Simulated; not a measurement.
# Sb4As2Se4, PBE: a self-consistent calculation at fixed positions

Program: an electronic-structure code (development build), plane waves with its own PAW datasets. The cell is a known structure type with other elements put in, at an estimated volume. It was generated, and needn't be a real material.

## Input

Lengths are in Å, energies in eV and positions fractional. Keys for the starting density, mixing and convergence are left out.

```yaml
crystal:
  lattice:
    - [0.0, 4.070617, 0.0]
    - [5.526538, -2.035308, 0.0]
    - [-0.04849, 2.035308, -11.615128]
  atoms:
    - { symbol: Sb, position: [0.9548, 0.7341, 0.8245] }
    - { symbol: Sb, position: [0.0452, 0.2659, 0.1755] }
    - { symbol: Sb, position: [0.8119, 0.2259, 0.6021] }
    - { symbol: Sb, position: [0.1881, 0.7741, 0.3979] }
    - { symbol: As, position: [0.3942, 0.7728, 0.9844] }
    - { symbol: As, position: [0.6058, 0.2272, 0.0156] }
    - { symbol: Se, position: [0.2114, 0.1852, 0.7624] }
    - { symbol: Se, position: [0.7886, 0.8148, 0.2376] }
    - { symbol: Se, position: [0.5937, 0.779, 0.5916] }
    - { symbol: Se, position: [0.4063, 0.221, 0.4084] }
kpoints:
  mp_grid: { grid: [5, 3, 2], shift: [0.5, 0.0, 0.0] }
magnetization:
  spin_polarized: false
scf:
  occupations: { method: fermi_dirac }
  lower_state_search: "off"
hamiltonian:
  pseudopotentials: { kind: paw }
  xc: pbe
basis:
  ecutwfc: 420
```

## Result

- Free energy: -57527.7408 eV per cell, -5752.7741 eV per atom (its zero depends on the PAW datasets)
- Energy extrapolated to zero smearing: -57527.7358 eV per cell
- Valence electrons: 154
- k-points at the start of the run: 16
- Spin: not polarised

Electrons near each atom are the smooth valence density's integral over a sphere (radii in Å: Sb 1.40, As 1.40, Se 1.40). The spheres may overlap, only waves up to 11 Å⁻¹ are summed, and the values aren't ionic charges.

| Atom | Electrons |
|---|---|
| Sb 1 | 13.00 |
| Sb 2 | 13.00 |
| Sb 3 | 13.00 |
| Sb 4 | 13.00 |
| As 5 | 13.89 |
| As 6 | 13.89 |
| Se 7 | 15.01 |
| Se 8 | 15.01 |
| Se 9 | 15.03 |
| Se 10 | 15.03 |

Long-wave Fourier components of the smooth valence density, as its integral over the cell times exp(-iG·r), in electrons:

| h k l | d, Å | Re | Im |
|---|---|---|---|
| 0 0 1 | 11.615 | -4.74 | 0.00 |
| 0 0 2 | 5.808 | 1.66 | 0.00 |
| 0 1 0 | 5.527 | 21.2 | 0.00 |
| 0 1 -1 | 4.998 | -4.45 | 0.00 |
| 0 1 1 | 4.982 | -2.95 | 0.00 |
| 0 1 -2 | 4.012 | 13.1 | 0.00 |
| 0 1 2 | 3.995 | -18.0 | 0.00 |
| 0 0 3 | 3.872 | 6.64 | 0.00 |
| 1 0 0 | 3.770 | -4.70 | 0.00 |
| 1 -1 1 | 3.770 | -4.70 | 0.00 |
| 1 0 1 | 3.768 | 3.59 | 0.00 |
| 1 -1 0 | 3.768 | 3.59 | 0.00 |
| 1 0 -1 | 3.428 | 1.01 | 0.00 |
| 1 -1 2 | 3.428 | 1.01 | 0.00 |

This state isn't known to be the ground state.
